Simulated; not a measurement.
# Ga2F6, BLYP: a self-consistent calculation at fixed positions

Program: an electronic-structure code (development build), plane waves with its own PAW datasets. The cell is strained, with displaced atoms. It was generated, and needn't be a real material.

## Input

Lengths are in Å, energies in eV and positions fractional. Keys for the starting density, mixing and convergence are left out.

```yaml
crystal:
  lattice:
    - [4.986897, 0.037969, -0.105868]
    - [-2.460566, 4.294435, 0.046868]
    - [-2.57395, 1.412771, 4.480632]
  atoms:
    - { symbol: Ga, position: [0.994528, 0.006846, 0.996672] }
    - { symbol: Ga, position: [0.510035, 0.501746, 0.507841] }
    - { symbol: F, position: [0.136474, 0.654761, 0.240686] }
    - { symbol: F, position: [0.362789, 0.267154, 0.251131] }
    - { symbol: F, position: [0.739747, 0.857733, 0.250379] }
    - { symbol: F, position: [0.857791, 0.358606, 0.744167] }
    - { symbol: F, position: [0.636575, 0.752203, 0.752888] }
    - { symbol: F, position: [0.254417, 0.150647, 0.752477] }
kpoints:
  mp_grid: { grid: [5, 5, 4], shift: [0.0, 0.5, 0.0] }
magnetization:
  spin_polarized: false
scf:
  occupations: { method: gaussian, width: 0.1548 }
  lower_state_search: "off"
hamiltonian:
  pseudopotentials: { kind: paw }
  xc: blyp
basis:
  ecutwfc: 420
```

## Result

- Free energy: -12454.4869 eV per cell, -1556.8109 eV per atom (its zero depends on the PAW datasets)
- Energy extrapolated to zero smearing: -12454.4869 eV per cell
- Valence electrons: 68
- k-points at the start of the run: 51
- Spin: not polarised

Electrons near each atom are the smooth valence density's integral over a sphere (radii in Å: Ga 1.40, F 0.96). The spheres may overlap, only waves up to 11 Å⁻¹ are summed, and the values aren't ionic charges.

| Atom | Electrons |
|---|---|
| Ga 1 | 13.23 |
| Ga 2 | 13.30 |
| F 3 | 6.77 |
| F 4 | 6.77 |
| F 5 | 6.76 |
| F 6 | 6.81 |
| F 7 | 6.77 |
| F 8 | 6.75 |

Long-wave Fourier components of the smooth valence density, as its integral over the cell times exp(-iG·r), in electrons:

| h k l | d, Å | Re | Im |
|---|---|---|---|
| 0 0 1 | 4.427 | 0.30 | 0.70 |
| 1 -1 -1 | 4.122 | 0.31 | 0.74 |
| 0 1 0 | 4.105 | -0.47 | -0.16 |
| 1 0 0 | 4.083 | -0.72 | 1.08 |
| 1 0 -1 | 3.699 | 25.7 | -0.47 |
| 0 1 1 | 3.613 | 26.3 | -0.18 |
| 1 -1 0 | 3.546 | 25.6 | 0.51 |
| 1 -1 -2 | 2.670 | 11.1 | -0.88 |
| 0 1 -1 | 2.634 | 10.5 | 0.19 |
| 1 0 1 | 2.591 | 11.2 | -0.80 |
| 1 1 0 | 2.507 | 3.34 | -0.24 |
| 2 -1 -1 | 2.492 | 3.58 | -0.40 |
| 1 -2 -1 | 2.474 | 2.45 | -0.48 |
| 1 0 -2 | 2.305 | 0.67 | 0.27 |

This state isn't known to be the ground state.
